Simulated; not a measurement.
# H4O8In4, PBE: a self-consistent calculation at fixed positions

Program: an electronic-structure code (development build), plane waves with its own PAW datasets. The cell is strained, with displaced atoms. It was generated, and needn't be a real material.

## Input

Lengths are in Å, energies in eV and positions fractional. Keys for the starting density, mixing and convergence are left out.

```yaml
crystal:
  lattice:
    - [5.143548, -0.029634, 0.019364]
    - [-0.02569, 4.494911, 0.052016]
    - [0.024077, 0.074602, 6.549593]
  atoms:
    - { symbol: H, position: [0.513883, 0.197917, 0.987469] }
    - { symbol: H, position: [0.524125, 0.218029, 0.503191] }
    - { symbol: H, position: [0.0257, 0.801791, 0.233417] }
    - { symbol: H, position: [0.016343, 0.794055, 0.737095] }
    - { symbol: O, position: [0.662564, 0.003543, 0.989504] }
    - { symbol: O, position: [0.644861, 0.037271, 0.517148] }
    - { symbol: O, position: [0.123518, 0.014498, 0.272961] }
    - { symbol: O, position: [0.109866, 0.983191, 0.743077] }
    - { symbol: O, position: [0.35887, 0.481209, 0.973822] }
    - { symbol: O, position: [0.343394, 0.485053, 0.491726] }
    - { symbol: O, position: [0.85614, 0.514708, 0.259279] }
    - { symbol: O, position: [0.857742, 0.524781, 0.764179] }
    - { symbol: In, position: [0.011006, 0.25473, 0.988142] }
    - { symbol: In, position: [0.991933, 0.255642, 0.500001] }
    - { symbol: In, position: [0.52838, 0.753176, 0.245226] }
    - { symbol: In, position: [0.494698, 0.757594, 0.751806] }
kpoints:
  mp_grid: { grid: [4, 4, 3], shift: [0.0, 0.0, 0.5] }
magnetization:
  spin_polarized: false
scf:
  occupations: { method: fermi_dirac }
  lower_state_search: "off"
hamiltonian:
  pseudopotentials: { kind: paw }
  xc: pbe
basis:
  ecutwfc: 420
```

## Result

- Free energy: -26993.6169 eV per cell, -1687.1011 eV per atom (its zero depends on the PAW datasets)
- Energy extrapolated to zero smearing: -26993.6169 eV per cell
- Valence electrons: 104
- k-points at the start of the run: 26
- Spin: not polarised

Electrons near each atom are the smooth valence density's integral over a sphere (radii in Å: H 0.66, O 0.95, In 1.40). The spheres may overlap, only waves up to 11 Å⁻¹ are summed, and the values aren't ionic charges.

| Atom | Electrons |
|---|---|
| H 1 | 0.73 |
| H 2 | 0.95 |
| H 3 | 0.80 |
| H 4 | 1.11 |
| O 5 | 5.82 |
| O 6 | 5.91 |
| O 7 | 5.82 |
| O 8 | 5.96 |
| O 9 | 5.75 |
| O 10 | 5.70 |
| O 11 | 5.75 |
| O 12 | 5.76 |
| In 13 | 11.85 |
| In 14 | 12.09 |
| In 15 | 11.63 |
| In 16 | 11.82 |

Long-wave Fourier components of the smooth valence density, as the integral over the cell of the density times exp(-iG·r), in electrons:

| h k l | d, Å | Re | Im |
|---|---|---|---|
| 0 0 1 | 6.548 | -0.56 | 2.62 |
| 1 0 0 | 5.143 | 2.45 | 2.73 |
| 0 1 0 | 4.494 | 0.44 | -1.13 |
| 1 0 1 | 4.060 | 0.47 | 0.37 |
| 1 0 -1 | 4.030 | -2.25 | 0.47 |
| 0 1 1 | 3.746 | -1.14 | 2.04 |
| 0 1 -1 | 3.666 | -0.33 | 0.84 |
| 1 -1 0 | 3.404 | 2.19 | 30.2 |
| 1 1 0 | 3.365 | -1.35 | -26.8 |
| 0 0 2 | 3.274 | -0.23 | 4.74 |
| 1 -1 -1 | 3.035 | 2.69 | 3.37 |
| 1 1 1 | 3.020 | -3.50 | 1.71 |
| 1 -1 1 | 3.005 | 0.78 | -0.76 |
| 1 1 -1 | 2.966 | -0.25 | -2.02 |

This state isn't known to be the ground state.
